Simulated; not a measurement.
# Ge3Au3O3TlCl, r2SCAN: a self-consistent calculation at fixed positions

Program: an electronic-structure code (development build), plane waves with its own PAW datasets. The cell is a stack of two films. It was generated, and needn't be a real material.

## Input

Lengths are in Å, energies in eV and positions fractional. Keys for the starting density, mixing and convergence are left out.

```yaml
crystal:
  lattice:
    - [3.869134, 0.005831, -0.093022]
    - [-0.009046, -5.801149, -0.151208]
    - [-0.221241, 0.231843, 8.877785]
  atoms:
    - { symbol: Ge, position: [0.494109, 0.867692, 0.060646] }
    - { symbol: Au, position: [0.983422, 0.731059, 0.237604] }
    - { symbol: Au, position: [0.008983, 0.261144, 0.563671] }
    - { symbol: Au, position: [0.064704, 0.103187, 0.096871] }
    - { symbol: O, position: [0.511346, 0.607578, 0.448249] }
    - { symbol: O, position: [0.498706, 0.023767, 0.343234] }
    - { symbol: O, position: [0.520729, 0.453556, 0.057837] }
    - { symbol: Ge, position: [0.030794, 0.399313, 0.297326] }
    - { symbol: Ge, position: [0.996692, 0.838353, 0.497544] }
    - { symbol: Tl, position: [0.956635, 0.528808, 0.827298] }
    - { symbol: Cl, position: [0.460325, 0.028438, 0.804028] }
kpoints:
  mp_grid: { grid: [5, 3, 2], shift: [0.0, 0.0, 0.0] }
magnetization:
  spin_polarized: false
scf:
  occupations: { method: cold, width: 0.0767 }
  lower_state_search: "off"
hamiltonian:
  pseudopotentials: { kind: paw }
  xc: r2scan
basis:
  ecutwfc: 500
```

## Result

- Free energy: -66635.1856 eV per cell, -6057.7441 eV per atom (its zero depends on the PAW datasets)
- Energy extrapolated to zero smearing: -66635.1840 eV per cell
- Valence electrons: 137
- k-points at the start of the run: 16
- Spin: not polarised

Electrons near each atom are the smooth valence density's integral over a sphere (radii in Å: Ge 1.40, Au 1.40, O 0.95, Tl 1.40, Cl 1.28). The spheres may overlap, only waves up to 11 Å⁻¹ are summed, and the values aren't ionic charges.

| Atom | Electrons |
|---|---|
| Ge 1 | 13.20 |
| Au 2 | 18.43 |
| Au 3 | 17.80 |
| Au 4 | 18.16 |
| O 5 | 5.42 |
| O 6 | 5.41 |
| O 7 | 5.39 |
| Ge 8 | 13.51 |
| Ge 9 | 12.73 |
| Tl 10 | 11.17 |
| Cl 11 | 6.18 |

Long-wave Fourier components of the smooth valence density, as its integral over the cell times exp(-iG·r), in electrons:

| h k l | d, Å | Re | Im |
|---|---|---|---|
| 0 0 1 | 8.861 | -0.90 | -31.0 |
| 0 1 0 | 5.795 | 5.95 | 4.07 |
| 0 1 -1 | 4.971 | -3.68 | 8.82 |
| 0 1 1 | 4.738 | 20.2 | -0.23 |
| 0 0 2 | 4.430 | 7.92 | -12.8 |
| 1 0 0 | 3.866 | 39.9 | -4.98 |
| 0 1 -2 | 3.612 | 24.4 | 12.8 |
| 1 0 -1 | 3.609 | -15.3 | 8.25 |
| 1 0 1 | 3.481 | -23.0 | -13.1 |
| 0 1 2 | 3.434 | 5.57 | -20.6 |
| 1 -1 0 | 3.223 | -3.34 | 4.14 |
| 1 1 0 | 3.208 | -16.3 | -16.9 |
| 1 1 -1 | 3.086 | -7.46 | -8.60 |
| 1 -1 -1 | 3.041 | 0.64 | 2.40 |

This state isn't known to be the ground state.
